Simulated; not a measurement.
# P2Ni2YEr2S2, r2SCAN: a self-consistent calculation at fixed positions

Program: an electronic-structure code (development build), plane waves with its own PAW datasets. The cell is a stack of two films. It was generated, and needn't be a real material.

## Input

Lengths are in Å, energies in eV and positions fractional. Keys for the starting density, mixing and convergence are left out.

```yaml
crystal:
  lattice:
    - [3.865763, 0.040333, -0.001572]
    - [0.040333, 4.041959, -0.088226]
    - [-0.004192, -0.235211, 10.566787]
  atoms:
    - { symbol: P, position: [0.25543, 0.607233, 0.411473] }
    - { symbol: P, position: [0.282124, 0.603082, 0.165645] }
    - { symbol: Ni, position: [0.23977, 0.077158, 0.046458] }
    - { symbol: Ni, position: [0.771065, 0.593054, 0.071408] }
    - { symbol: "Y", position: [0.799367, 0.058415, 0.266461] }
    - { symbol: Er, position: [0.820327, 0.122676, 0.590016] }
    - { symbol: Er, position: [0.28616, 0.545527, 0.852165] }
    - { symbol: S, position: [0.360296, 0.614189, 0.585012] }
    - { symbol: S, position: [0.858619, 0.1818, 0.855555] }
kpoints:
  mp_grid: { grid: [5, 5, 2], shift: [0.0, 0.0, 0.0] }
magnetization:
  spin_polarized: false
scf:
  occupations: { method: fermi_dirac }
  lower_state_search: standard
hamiltonian:
  pseudopotentials: { kind: paw }
  xc: r2scan
basis:
  ecutwfc: 500
```

## Result

- Free energy: -43081.8462 eV per cell, -4786.8718 eV per atom (its zero depends on the PAW datasets)
- Energy extrapolated to zero smearing: -43081.4552 eV per cell
- Valence electrons: 113
- k-points at the start of the run: 26
- Spin: not polarised

Electrons near each atom are the smooth valence density's integral over a sphere (radii in Å: P 1.39, Ni 1.38, Y 1.40, Er 1.40, S 1.32). The spheres may overlap, only waves up to 11 Å⁻¹ are summed, and the values aren't ionic charges.

| Atom | Electrons |
|---|---|
| P 1 | 5.09 |
| P 2 | 5.07 |
| Ni 3 | 17.67 |
| Ni 4 | 17.98 |
| Y 5 | 8.87 |
| Er 6 | 20.08 |
| Er 7 | 20.30 |
| S 8 | 5.91 |
| S 9 | 5.64 |

Long-wave Fourier components of the smooth valence density, as its integral over the cell times exp(-iG·r), in electrons:

| h k l | d, Å | Re | Im |
|---|---|---|---|
| 0 0 1 | 10.559 | 23.5 | 6.19 |
| 0 0 2 | 5.280 | 19.3 | -18.5 |
| 0 1 0 | 4.038 | -2.75 | -5.66 |
| 1 0 0 | 3.865 | 7.81 | -0.28 |
| 0 1 -1 | 3.829 | -20.3 | 17.1 |
| 0 1 1 | 3.718 | -9.24 | 0.75 |
| 1 0 -1 | 3.630 | -11.2 | -17.4 |
| 1 0 1 | 3.630 | 6.16 | -19.7 |
| 0 0 3 | 3.520 | -3.63 | 3.90 |
| 0 1 -2 | 3.278 | 12.0 | 14.8 |
| 0 1 2 | 3.142 | -1.08 | -20.0 |
| 1 0 -2 | 3.119 | -21.7 | 7.23 |
| 1 0 2 | 3.119 | 27.1 | -6.68 |
| 1 1 0 | 2.821 | 15.7 | 0.68 |

This state isn't known to be the ground state.
